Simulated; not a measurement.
# S4Hg2Y, PBE: a self-consistent calculation at fixed positions

Program: an electronic-structure code (development build), plane waves with its own PAW datasets. The cell is a crystal's, with a point defect. It was generated, and needn't be a real material.

## Input

Lengths are in Å, energies in eV and positions fractional. Keys for the starting density, mixing and convergence are left out.

```yaml
crystal:
  lattice:
    - [6.042457, 3.457064, -0.070657]
    - [-1.970218, 3.380968, 0.002638]
    - [1.976259, 3.389431, 6.513224]
  atoms:
    - { symbol: S, position: [0.276114, 0.607497, 0.779887] }
    - { symbol: S, position: [0.776462, 0.108279, 0.76797] }
    - { symbol: S, position: [0.202918, 0.861067, 0.264346] }
    - { symbol: S, position: [0.712045, 0.377576, 0.261173] }
    - { symbol: Hg, position: [0.462354, 0.799942, 0.406124] }
    - { symbol: Hg, position: [0.96448, 0.290977, 0.412482] }
    - { symbol: "Y", position: [0.500182, 0.501714, 0.004222] }
kpoints:
  mp_grid: { grid: [3, 5, 3], shift: [0.5, 0.5, 0.0] }
magnetization:
  spin_polarized: true
scf:
  occupations: { method: gaussian, width: 0.028 }
hamiltonian:
  pseudopotentials: { kind: paw }
  xc: pbe
total_charge: 1
basis:
  ecutwfc: 420
```

## Result

- Free energy: -35093.7144 eV per cell, -5013.3878 eV per atom (its zero depends on the PAW datasets)
- Energy extrapolated to zero smearing: -35093.7137 eV per cell
- Valence electrons: 74
- k-points at the start of the run: 23
- Spin: collinear
- Total spin moment of the cell: about 1.6 μB

Electrons near each atom are the smooth valence density's integral over a sphere (radii in Å: S 1.32, Hg 1.40, Y 1.40). The spheres may overlap, only waves up to 11 Å⁻¹ are summed, and the values aren't ionic charges. The spin moments are the program's own, from other spheres that don't overlap.

| Atom | Electrons | Spin moment, μB |
|---|---|---|
| S 1 | 5.00 | 0.63 |
| S 2 | 5.27 | 0.22 |
| S 3 | 5.42 | 0.02 |
| S 4 | 5.26 | 0.14 |
| Hg 5 | 18.67 | 0.04 |
| Hg 6 | 18.70 | 0.02 |
| Y 7 | 8.73 | 0.00 |

Long-wave Fourier components of the smooth valence density, as its integral over the cell times exp(-iG·r), in electrons:

| h k l | d, Å | Re | Im |
|---|---|---|---|
| 0 0 1 | 6.546 | -20.3 | -19.4 |
| 1 0 0 | 6.198 | -8.38 | -0.07 |
| 1 0 1 | 6.095 | -9.39 | 0.41 |
| 0 1 1 | 3.750 | -6.54 | 0.54 |
| 0 1 0 | 3.748 | -5.85 | 0.11 |
| 1 0 -1 | 3.732 | -6.44 | -0.53 |
| 1 0 2 | 3.664 | -4.59 | -0.27 |
| 2 0 1 | 3.480 | -14.0 | -23.7 |
| 1 -1 0 | 3.423 | -14.0 | 24.0 |
| 1 1 1 | 3.399 | -14.3 | 23.4 |
| 0 0 2 | 3.273 | 5.29 | 26.6 |
| 2 0 0 | 3.099 | 18.5 | 10.3 |
| 2 0 2 | 3.047 | 13.7 | 23.8 |
| 1 -1 -1 | 3.047 | 12.8 | -24.2 |

This state isn't known to be the ground state.
